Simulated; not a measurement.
# RbNbO3, PBEsol with spin-orbit coupling: a self-consistent calculation at fixed positions

Program: an electronic-structure code (development build), plane waves with its own PAW datasets. The cell is strained, with displaced atoms. It was generated, and needn't be a real material.

## Input

Lengths are in Å, energies in eV and positions fractional. Keys for the starting density, mixing and convergence are left out.

```yaml
crystal:
  lattice:
    - [3.997755, 0.040517, 0.052532]
    - [0.040517, 4.011433, 0.003686]
    - [0.056548, 0.003967, 4.248108]
  atoms:
    - { symbol: Rb, position: [0.072187, 0.068263, 0.002914] }
    - { symbol: Nb, position: [0.497649, 0.50754, 0.500892], spin: 1, spin_axis: [0.01331, 0.00093, 0.99991] }
    - { symbol: O, position: [0.48707, 0.447013, 0.94745] }
    - { symbol: O, position: [0.519097, 0.971372, 0.460774] }
    - { symbol: O, position: [0.977202, 0.474853, 0.494945] }
kpoints:
  mp_grid: { grid: [5, 5, 4], shift: [0.5, 0.0, 0.0] }
magnetization:
  noncollinear: true
  spin_orbit: true
scf:
  occupations: { method: fermi_dirac, width: 0.0108 }
hamiltonian:
  pseudopotentials: { kind: paw_fr }
  xc: pbesol
basis:
  ecutwfc: 420
```

## Result

- Free energy: -9400.4937 eV per cell, -1880.0987 eV per atom (its zero depends on the PAW datasets)
- Energy extrapolated to zero smearing: -9400.4937 eV per cell
- Valence electrons: 40
- k-points at the start of the run: 100
- Spin: spinor wavefunctions, with every site's spin moment under 0.01 μB

Electrons near each atom are the smooth valence density's integral over a sphere (radii in Å: Rb 1.40, Nb 1.40, O 0.95). The spheres may overlap, only waves up to 11 Å⁻¹ are summed, and the values aren't ionic charges.

| Atom | Electrons |
|---|---|
| Rb 1 | 7.66 |
| Nb 2 | 11.99 |
| O 3 | 5.70 |
| O 4 | 5.73 |
| O 5 | 5.73 |

Long-wave Fourier components of the smooth valence density, as the integral over the cell of the density times exp(-iG·r), in electrons:

| h k l | d, Å | Re | Im |
|---|---|---|---|
| 0 0 1 | 4.247 | -8.28 | 0.25 |
| 0 1 0 | 4.011 | -8.21 | -3.49 |
| 1 0 0 | 3.996 | -8.52 | -1.63 |
| 1 0 1 | 2.950 | 6.09 | -3.85 |
| 0 1 1 | 2.918 | 6.92 | -5.87 |
| 0 1 -1 | 2.914 | 5.65 | -1.00 |
| 1 0 -1 | 2.873 | 5.38 | -2.46 |
| 1 1 0 | 2.860 | 4.25 | -3.08 |
| 1 -1 0 | 2.803 | 5.69 | 0.56 |
| 1 1 1 | 2.394 | 6.64 | 2.91 |
| 1 -1 1 | 2.358 | 8.92 | -0.21 |
| 1 1 -1 | 2.351 | 7.74 | -1.36 |
| 1 -1 -1 | 2.321 | 7.63 | -4.43 |
| 0 0 2 | 2.123 | 15.1 | 3.69 |

This state isn't known to be the ground state.
